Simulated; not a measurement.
# CoTbSi3, PBE: a self-consistent calculation at fixed positions

Program: an electronic-structure code (development build), plane waves with its own PAW datasets. The cell is a known structure type with other elements put in, at an estimated volume. It was generated, and needn't be a real material.

## Input

Lengths are in Å, energies in eV and positions fractional. Keys for the starting density, mixing and convergence are left out.

```yaml
crystal:
  lattice:
    - [0.0, 4.137207, 0.0]
    - [4.137207, 0.0, 0.0]
    - [2.068604, 2.068604, -4.707807]
  atoms:
    - { symbol: Co, position: [0.0, 0.0, 0.0] }
    - { symbol: Tb, position: [0.3344, 0.3344, 0.3312] }
    - { symbol: Si, position: [0.7707, 0.7707, 0.4586] }
    - { symbol: Si, position: [0.5985, 0.0985, 0.803] }
    - { symbol: Si, position: [0.0985, 0.5985, 0.803] }
kpoints:
  mp_grid: { grid: [5, 5, 4], shift: [0.0, 0.0, 0.0] }
magnetization:
  spin_polarized: false
scf:
  occupations: { method: fermi_dirac }
  lower_state_search: "off"
hamiltonian:
  pseudopotentials: { kind: paw }
  xc: pbe
basis:
  ecutwfc: 420
```

## Result

- Free energy: -16975.6656 eV per cell, -3395.1331 eV per atom (its zero depends on the PAW datasets)
- Energy extrapolated to zero smearing: -16975.2621 eV per cell
- Valence electrons: 48
- k-points at the start of the run: 33
- Spin: not polarised

Electrons near each atom are the smooth valence density's integral over a sphere (radii in Å: Co 1.39, Tb 1.40, Si 1.40). The spheres may overlap, only waves up to 11 Å⁻¹ are summed, and the values aren't ionic charges.

| Atom | Electrons |
|---|---|
| Co 1 | 17.39 |
| Tb 2 | 16.93 |
| Si 3 | 3.60 |
| Si 4 | 3.55 |
| Si 5 | 3.55 |

Long-wave Fourier components of the smooth valence density, as its integral over the cell times exp(-iG·r), in electrons:

| h k l | d, Å | Re | Im |
|---|---|---|---|
| 0 0 1 | 4.708 | 6.81 | -9.33 |
| 0 1 0 | 3.788 | 7.44 | -9.95 |
| 0 1 1 | 3.788 | 7.44 | 9.95 |
| 1 0 0 | 3.788 | 7.44 | -9.95 |
| 1 0 1 | 3.788 | 7.44 | 9.95 |
| 1 1 1 | 2.925 | 22.9 | 0.00 |
| 1 -1 0 | 2.925 | 22.9 | 0.00 |
| 0 1 2 | 2.501 | 21.0 | 0.71 |
| 0 1 -1 | 2.501 | 21.0 | -0.71 |
| 1 0 2 | 2.501 | 21.0 | 0.71 |
| 1 0 -1 | 2.501 | 21.0 | -0.71 |
| 1 1 0 | 2.485 | 5.64 | 9.66 |
| 1 1 2 | 2.485 | 5.64 | -9.66 |
| 1 -1 1 | 2.485 | 5.64 | -9.66 |

This state isn't known to be the ground state.
